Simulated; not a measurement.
# Mg8, PBE: a self-consistent calculation at fixed positions

Program: an electronic-structure code (development build), plane waves with its own PAW datasets. The cell is strained, with displaced atoms. It was generated, and needn't be a real material.

## Input

Lengths are in Å, energies in eV and positions fractional. Keys for the starting density, mixing and convergence are left out.

```yaml
crystal:
  lattice:
    - [3.227006, 0.000521, -5.237239]
    - [-3.227226, 5.583948, -0.000692]
    - [3.226658, -0.000977, 5.237025]
  atoms:
    - { symbol: Mg, position: [0.987205, 0.312947, 0.253648] }
    - { symbol: Mg, position: [0.048471, 0.802468, 0.284564] }
    - { symbol: Mg, position: [0.547773, 0.349941, 0.796732] }
    - { symbol: Mg, position: [0.572812, 0.837592, 0.809388] }
    - { symbol: Mg, position: [0.450629, 0.145627, 0.162124] }
    - { symbol: Mg, position: [0.450462, 0.675478, 0.229156] }
    - { symbol: Mg, position: [0.957218, 0.139024, 0.740612] }
    - { symbol: Mg, position: [0.939974, 0.710138, 0.709069] }
kpoints:
  mp_grid: { grid: [4, 3, 4], shift: [0.5, 0.0, 0.5] }
magnetization:
  spin_polarized: false
scf:
  occupations: { method: fermi_dirac }
  lower_state_search: "off"
hamiltonian:
  pseudopotentials: { kind: paw }
  xc: pbe
basis:
  ecutwfc: 420
```

## Result

- Free energy: -15389.5515 eV per cell, -1923.6939 eV per atom (its zero depends on the PAW datasets)
- Energy extrapolated to zero smearing: -15389.4945 eV per cell
- Valence electrons: 80
- k-points at the start of the run: 24
- Spin: not polarised

Electrons near each atom are the smooth valence density's integral over a sphere (radii in Å: Mg 1.40). The spheres may overlap, only waves up to 11 Å⁻¹ are summed, and the values aren't ionic charges.

| Atom | Electrons |
|---|---|
| Mg 1 | 8.88 |
| Mg 2 | 8.87 |
| Mg 3 | 8.84 |
| Mg 4 | 8.93 |
| Mg 5 | 8.89 |
| Mg 6 | 8.86 |
| Mg 7 | 8.92 |
| Mg 8 | 8.93 |

Long-wave Fourier components of the smooth valence density, as its integral over the cell times exp(-iG·r), in electrons:

| h k l | d, Å | Re | Im |
|---|---|---|---|
| 0 1 0 | 5.584 | 3.78 | 3.26 |
| 1 0 -1 | 5.237 | 2.98 | 0.53 |
| 0 1 -1 | 4.931 | 1.94 | -7.98 |
| 1 0 0 | 4.930 | 0.75 | 4.63 |
| 1 -1 0 | 4.930 | 1.34 | -0.83 |
| 0 0 1 | 4.929 | 6.49 | 0.31 |
| 1 1 -1 | 3.820 | 1.90 | -0.83 |
| 1 -1 -1 | 3.819 | -2.13 | -9.53 |
| 1 -1 1 | 3.227 | -0.24 | 10.6 |
| 0 2 -1 | 3.082 | 4.02 | -3.75 |
| 1 1 0 | 3.082 | 2.52 | 0.16 |
| 1 -2 0 | 3.082 | -1.96 | -0.72 |
| 0 1 1 | 3.081 | 1.90 | -2.05 |
| 2 0 -1 | 2.961 | -1.57 | 1.48 |

This state isn't known to be the ground state.
